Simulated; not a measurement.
# K2Cu2F6, PBE: a self-consistent calculation at fixed positions

Program: an electronic-structure code (development build), plane waves with its own PAW datasets. The cell matches entry 9006349 of the Crystallography Open Database, at 0.972 times its volume per atom.

## Input

Lengths are in Å, energies in eV and positions fractional. Keys for the starting density, mixing and convergence are left out.

```yaml
crystal:
  lattice:
    - [-2.902799, 2.902799, 3.889684]
    - [2.902799, -2.902799, 3.889684]
    - [2.902799, 2.902799, -3.889684]
  atoms:
    - { symbol: K, position: [0.25, 0.25, 0.0] }
    - { symbol: K, position: [0.75, 0.75, 0.0] }
    - { symbol: Cu, position: [0.5, 0.0, 0.5] }
    - { symbol: Cu, position: [0.0, 0.5, 0.5] }
    - { symbol: F, position: [0.75, 0.25, 0.5] }
    - { symbol: F, position: [0.25, 0.75, 0.5] }
    - { symbol: F, position: [0.723, 0.223, 0.946] }
    - { symbol: F, position: [0.223, 0.277, 0.5] }
    - { symbol: F, position: [0.277, 0.777, 0.054] }
    - { symbol: F, position: [0.777, 0.723, 0.5] }
kpoints:
  mp_grid: { grid: [4, 4, 5], shift: [0.0, 0.0, 0.0] }
magnetization:
  spin_polarized: false
scf:
  occupations: { method: fermi_dirac }
  lower_state_search: "off"
hamiltonian:
  pseudopotentials: { kind: paw }
  xc: pbe
basis:
  ecutwfc: 420
```

## Result

- Free energy: -21180.0717 eV per cell, -2118.0072 eV per atom (its zero depends on the PAW datasets)
- Energy extrapolated to zero smearing: -21180.0329 eV per cell
- Valence electrons: 98
- k-points at the start of the run: 27
- Spin: not polarised

Electrons near each atom are the smooth valence density's integral over a sphere (radii in Å: K 1.40, Cu 1.40, F 0.96). The spheres may overlap, only waves up to 11 Å⁻¹ are summed, and the values aren't ionic charges.

| Atom | Electrons |
|---|---|
| K 1 | 7.81 |
| K 2 | 7.81 |
| Cu 3 | 19.25 |
| Cu 4 | 19.25 |
| F 5 | 6.71 |
| F 6 | 6.71 |
| F 7 | 6.72 |
| F 8 | 6.72 |
| F 9 | 6.72 |
| F 10 | 6.72 |

Long-wave Fourier components of the smooth valence density, as its integral over the cell times exp(-iG·r), in electrons:

| h k l | d, Å | Re | Im |
|---|---|---|---|
| 0 0 1 | 4.105 | -32.6 | 0.00 |
| 1 -1 0 | 4.105 | -32.6 | 0.00 |
| 1 1 -1 | 3.890 | 31.6 | 0.00 |
| 1 -1 1 | 2.903 | 28.6 | 0.00 |
| 1 -1 -1 | 2.903 | 28.6 | 0.00 |
| 0 2 -1 | 2.824 | -27.6 | 0.00 |
| 1 1 0 | 2.824 | -27.6 | 0.00 |
| 1 1 -2 | 2.824 | -27.6 | 0.00 |
| 2 0 -1 | 2.824 | -27.6 | 0.00 |
| 0 1 1 | 2.463 | 6.31 | 0.00 |
| 0 1 -2 | 2.463 | -6.31 | 0.00 |
| 1 0 1 | 2.463 | -6.31 | 0.00 |
| 1 0 -2 | 2.463 | 6.31 | 0.00 |
| 1 -2 0 | 2.463 | -6.31 | 0.00 |

This state isn't known to be the ground state.
